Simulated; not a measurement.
# TaO3, r2SCAN: a self-consistent calculation at fixed positions

Program: an electronic-structure code (development build), plane waves with its own PAW datasets. The system is an isolated atom, molecule or cluster in a periodic box.

## Input

Lengths are in Å, energies in eV and positions fractional. Keys for the starting density, mixing and convergence are left out.

```yaml
crystal:
  lattice:
    - [12.851326, 0.0, 0.0]
    - [0.0, 12.851326, 0.0]
    - [0.0, 0.0, 12.851326]
  atoms:
    - { symbol: Ta, position: [0.5, 0.5, 0.5], spin: 0.25 }
    - { symbol: O, position: [0.664196507, 0.5, 0.5], spin: 0.25 }
    - { symbol: O, position: [0.417901746, 0.642198346, 0.5], spin: 0.25 }
    - { symbol: O, position: [0.417901746, 0.357801654, 0.5], spin: 0.25 }
kpoints:
  mp_grid: { grid: [1, 1, 1], shift: [0.0, 0.0, 0.0] }
magnetization:
  spin_polarized: true
scf:
  occupations: { method: fermi_dirac }
hamiltonian:
  pseudopotentials: { kind: paw }
  xc: r2scan
basis:
  ecutwfc: 500
```

## Result

- Free energy: -11641.3107 eV per cell, -2910.3277 eV per atom (its zero depends on the PAW datasets)
- Energy extrapolated to zero smearing: -11641.2862 eV per cell
- Valence electrons: 31
- k-points at the start of the run: 1 (the crystal's symmetry wasn't imposed)
- Spin: collinear
- Total spin moment of the cell: about 1.0 μB

Electrons near each atom are the smooth valence density's integral over a sphere (radii in Å: Ta 1.40, O 0.95). The spheres may overlap, only waves up to 11 Å⁻¹ are summed, and the values aren't ionic charges. The spin moments are the program's own, from other spheres that don't overlap.

| Atom | Electrons | Spin moment, μB |
|---|---|---|
| Ta 1 | 10.72 | -0.21 |
| O 2 | 5.37 | 0.46 |
| O 3 | 5.37 | 0.46 |
| O 4 | 5.37 | 0.46 |

Long-wave Fourier components of the smooth valence density, as its integral over the cell times exp(-iG·r), in electrons:

| h k l | d, Å | Re | Im |
|---|---|---|---|
| 0 0 1 | 12.851 | -30.2 | 0.00 |
| 0 1 0 | 12.851 | -25.4 | 0.00 |
| 1 0 0 | 12.851 | -25.4 | -0.80 |
| 0 1 1 | 9.087 | 24.8 | 0.00 |
| 0 1 -1 | 9.087 | 24.8 | 0.00 |
| 1 0 1 | 9.087 | 24.8 | 0.78 |
| 1 0 -1 | 9.087 | 24.8 | 0.78 |
| 1 1 0 | 9.087 | 20.7 | -1.47 |
| 1 -1 0 | 9.087 | 20.7 | -1.47 |
| 1 1 1 | 7.420 | -20.1 | 1.44 |
| 1 1 -1 | 7.420 | -20.1 | 1.44 |
| 1 -1 1 | 7.420 | -20.1 | 1.44 |
| 1 -1 -1 | 7.420 | -20.1 | 1.44 |
| 0 0 2 | 6.426 | 28.0 | 0.00 |

This state isn't known to be the ground state.
